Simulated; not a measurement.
# O8Lu2V2, r2SCAN: a self-consistent calculation at fixed positions

Program: an electronic-structure code (development build), plane waves with its own PAW datasets. The cell is strained, with displaced atoms. It was generated, and needn't be a real material.

## Input

Lengths are in Å, energies in eV and positions fractional. Keys for the starting density, mixing and convergence are left out.

```yaml
crystal:
  lattice:
    - [-3.39057721, 3.50998961, 2.97642351]
    - [3.50820771, -3.4662231, 3.0600724]
    - [3.45336244, 3.52900834, -2.92685918]
  atoms:
    - { symbol: O, position: [0.53663944, 0.36169824, 0.18231507] }
    - { symbol: O, position: [0.09361318, 0.4100312, 0.30598195] }
    - { symbol: O, position: [0.16830756, 0.34689407, 0.8160467] }
    - { symbol: O, position: [0.09740079, 0.78990504, 0.69256722] }
    - { symbol: O, position: [0.20430235, 0.89639236, 0.31309829] }
    - { symbol: O, position: [0.65096821, 0.4471671, 0.80669679] }
    - { symbol: O, position: [0.58815851, 0.89114444, 0.68589045] }
    - { symbol: O, position: [0.64029427, 0.82795671, 0.18698772] }
    - { symbol: Lu, position: [0.99736072, 0.98394599, 0.999872] }
    - { symbol: Lu, position: [0.73723887, 0.24859107, 0.48442415] }
    - { symbol: V, position: [0.49815438, 0.49293011, 0.98491394] }
    - { symbol: V, position: [0.25144471, 0.75220571, 0.50390328] }
kpoints:
  mp_grid: { grid: [4, 4, 4], shift: [0.5, 0.5, 0.0] }
magnetization:
  spin_polarized: false
scf:
  occupations: { method: fermi_dirac }
  lower_state_search: "off"
hamiltonian:
  pseudopotentials: { kind: paw }
  xc: r2scan
basis:
  ecutwfc: 500
```

## Result

- Free energy: -39884.3842 eV per cell, -3323.6987 eV per atom (its zero depends on the PAW datasets)
- Energy extrapolated to zero smearing: -39884.3842 eV per cell
- Valence electrons: 124
- k-points at the start of the run: 32
- Spin: not polarised

Electrons near each atom are the smooth valence density's integral over a sphere (radii in Å: O 0.95, Lu 1.40, V 1.40). The spheres may overlap, only waves up to 11 Å⁻¹ are summed, and the values aren't ionic charges.

| Atom | Electrons |
|---|---|
| O 1 | 5.97 |
| O 2 | 5.84 |
| O 3 | 5.93 |
| O 4 | 5.94 |
| O 5 | 5.92 |
| O 6 | 6.01 |
| O 7 | 5.87 |
| O 8 | 5.86 |
| Lu 9 | 22.88 |
| Lu 10 | 22.84 |
| V 11 | 17.29 |
| V 12 | 16.57 |

Long-wave Fourier components of the smooth valence density, as its integral over the cell times exp(-iG·r), in electrons:

| h k l | d, Å | Re | Im |
|---|---|---|---|
| 0 0 1 | 4.992 | 0.50 | -0.76 |
| 1 -1 0 | 4.905 | 0.63 | -3.78 |
| 0 1 0 | 4.647 | 6.69 | -5.25 |
| 1 0 0 | 4.612 | 5.25 | 7.17 |
| 0 1 -1 | 4.549 | 7.84 | 8.44 |
| 1 0 -1 | 4.473 | 6.49 | -6.08 |
| 1 -1 1 | 3.519 | 61.0 | 1.96 |
| 1 -1 -1 | 3.478 | 59.7 | -2.70 |
| 1 1 -1 | 3.016 | 0.75 | 1.95 |
| 1 0 1 | 2.836 | 5.90 | -3.81 |
| 0 1 1 | 2.833 | 0.96 | 3.56 |
| 1 -2 0 | 2.787 | 4.12 | -5.08 |
| 1 -2 1 | 2.776 | -0.69 | 1.07 |
| 0 1 -2 | 2.767 | -0.35 | -0.95 |

This state isn't known to be the ground state.
